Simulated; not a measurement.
# TiGe, a composed functional: a self-consistent calculation at fixed positions

Program: an electronic-structure code (development build), plane waves with its own PAW datasets. The cell is a known structure type with other elements put in, then strained and with its atoms displaced. It was generated, and needn't be a real material.

## Input

Lengths are in Å, energies in eV and positions fractional. Keys for the starting density, mixing and convergence are left out.

```yaml
crystal:
  lattice:
    - [-0.008978, 2.684042, 2.689462]
    - [2.638832, 0.007987, 2.672497]
    - [2.653233, 2.681477, -0.006413]
  atoms:
    - { symbol: Ti, position: [0.020844, 0.997621, 0.991994] }
    - { symbol: Ge, position: [0.486219, 0.511305, 0.484514] }
kpoints:
  mp_grid: { grid: [6, 6, 6], shift: [0.0, 0.5, 0.5] }
magnetization:
  spin_polarized: false
scf:
  occupations: { method: fermi_dirac, width: 0.0471 }
  lower_state_search: "off"
hamiltonian:
  pseudopotentials: { kind: paw }
  xc:
    exchange: { pbe: { weight: 1.0, kappa: 1.287, mu: 0.2725 } }
    correlation: pbe
basis:
  ecutwfc: 420
```

## Result

- Free energy: -6846.2561 eV per cell, -3423.1281 eV per atom (its zero depends on the PAW datasets)
- Energy extrapolated to zero smearing: -6846.2547 eV per cell
- Valence electrons: 26
- k-points at the start of the run: 108
- Spin: not polarised

Electrons near each atom are the smooth valence density's integral over a sphere (radii in Å: Ti 1.40, Ge 1.40). The spheres may overlap, only waves up to 11 Å⁻¹ are summed, and the values aren't ionic charges.

| Atom | Electrons |
|---|---|
| Ti 1 | 10.79 |
| Ge 2 | 13.18 |

Long-wave Fourier components of the smooth valence density, as its integral over the cell times exp(-iG·r), in electrons:

| h k l | d, Å | Re | Im |
|---|---|---|---|
| 1 0 0 | 3.095 | -2.48 | -1.84 |
| 0 0 1 | 3.091 | -2.41 | -0.59 |
| 1 1 1 | 3.081 | -2.41 | -1.61 |
| 0 1 0 | 3.069 | -2.43 | 0.82 |
| 1 1 0 | 2.684 | 15.6 | -0.62 |
| 1 0 1 | 2.679 | 15.4 | 1.12 |
| 0 1 1 | 2.650 | 15.4 | 0.66 |
| 2 1 1 | 1.900 | 11.3 | 0.50 |
| 1 0 -1 | 1.894 | 11.4 | -0.88 |
| 0 1 -1 | 1.892 | 11.3 | -1.32 |
| 1 1 2 | 1.886 | 11.2 | 1.38 |
| 1 -1 0 | 1.882 | 11.2 | 0.44 |
| 1 2 1 | 1.878 | 11.3 | 0.06 |
| 2 1 0 | 1.622 | -2.54 | -1.50 |

This state isn't known to be the ground state.
